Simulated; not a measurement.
# Zn4Si2O7, r2SCAN: a self-consistent calculation at fixed positions

Program: an electronic-structure code (development build), plane waves with its own PAW datasets. The cell is a crystal's, with a point defect. It was generated, and needn't be a real material.

## Input

Lengths are in Å, energies in eV and positions fractional. Keys for the starting density, mixing and convergence are left out.

```yaml
crystal:
  lattice:
    - [-3.539416, 3.373184, 3.070589]
    - [3.506644, -3.504396, 3.177303]
    - [3.528378, 3.493359, -3.212829]
  atoms:
    - { symbol: Zn, position: [0.372129, 0.274179, 0.404786] }
    - { symbol: Zn, position: [0.713641, 0.127171, 0.09447] }
    - { symbol: Zn, position: [0.872529, 0.955585, 0.592711] }
    - { symbol: Zn, position: [0.0371, 0.625567, 0.910336] }
    - { symbol: Si, position: [0.500158, 0.499691, 0.996806] }
    - { symbol: Si, position: [0.253211, 0.741648, 0.502546] }
    - { symbol: O, position: [0.62781, 0.446501, 0.801675] }
    - { symbol: O, position: [0.553551, 0.351737, 0.180091] }
    - { symbol: O, position: [0.653758, 0.83234, 0.198234] }
    - { symbol: O, position: [0.12578, 0.421281, 0.318593] }
    - { symbol: O, position: [0.203688, 0.882753, 0.308727] }
    - { symbol: O, position: [0.096647, 0.804278, 0.677355] }
    - { symbol: O, position: [0.58535, 0.90004, 0.712971] }
kpoints:
  mp_grid: { grid: [4, 4, 4], shift: [0.0, 0.5, 0.0] }
magnetization:
  spin_polarized: false
scf:
  occupations: { method: fermi_dirac }
  lower_state_search: "off"
hamiltonian:
  pseudopotentials: { kind: paw }
  xc: r2scan
total_charge: -1
basis:
  ecutwfc: 500
```

## Result

- Free energy: -18557.1583 eV per cell, -1427.4737 eV per atom (its zero depends on the PAW datasets)
- Energy extrapolated to zero smearing: -18557.1103 eV per cell
- Valence electrons: 99
- k-points at the start of the run: 32
- Spin: not polarised

Electrons near each atom are the smooth valence density's integral over a sphere (radii in Å: Zn 1.40, Si 1.40, O 0.95). The spheres may overlap, only waves up to 11 Å⁻¹ are summed, and the values aren't ionic charges.

| Atom | Electrons |
|---|---|
| Zn 1 | 11.93 |
| Zn 2 | 12.03 |
| Zn 3 | 11.77 |
| Zn 4 | 11.67 |
| Si 5 | 6.72 |
| Si 6 | 8.07 |
| O 7 | 5.96 |
| O 8 | 5.93 |
| O 9 | 5.93 |
| O 10 | 5.99 |
| O 11 | 5.94 |
| O 12 | 5.93 |
| O 13 | 5.99 |

Long-wave Fourier components of the smooth valence density, as its integral over the cell times exp(-iG·r), in electrons:

| h k l | d, Å | Re | Im |
|---|---|---|---|
| 1 -1 0 | 4.921 | -1.42 | -5.79 |
| 0 0 1 | 4.904 | -1.89 | -4.85 |
| 0 1 -1 | 4.717 | 6.63 | -0.71 |
| 1 0 -1 | 4.694 | 4.03 | 2.93 |
| 0 1 0 | 4.646 | 5.44 | 2.70 |
| 1 0 0 | 4.525 | -1.30 | 5.86 |
| 1 -1 -1 | 3.517 | -22.3 | -0.16 |
| 1 -1 1 | 3.431 | -14.7 | -1.70 |
| 1 1 -1 | 3.122 | 1.44 | -4.34 |
| 1 0 -2 | 2.827 | -18.3 | -3.37 |
| 1 -2 0 | 2.812 | 2.86 | 21.9 |
| 0 1 -2 | 2.809 | -2.72 | 18.0 |
| 1 -2 1 | 2.805 | -21.7 | 3.37 |
| 2 -1 -1 | 2.790 | -5.11 | -18.1 |

This state isn't known to be the ground state.
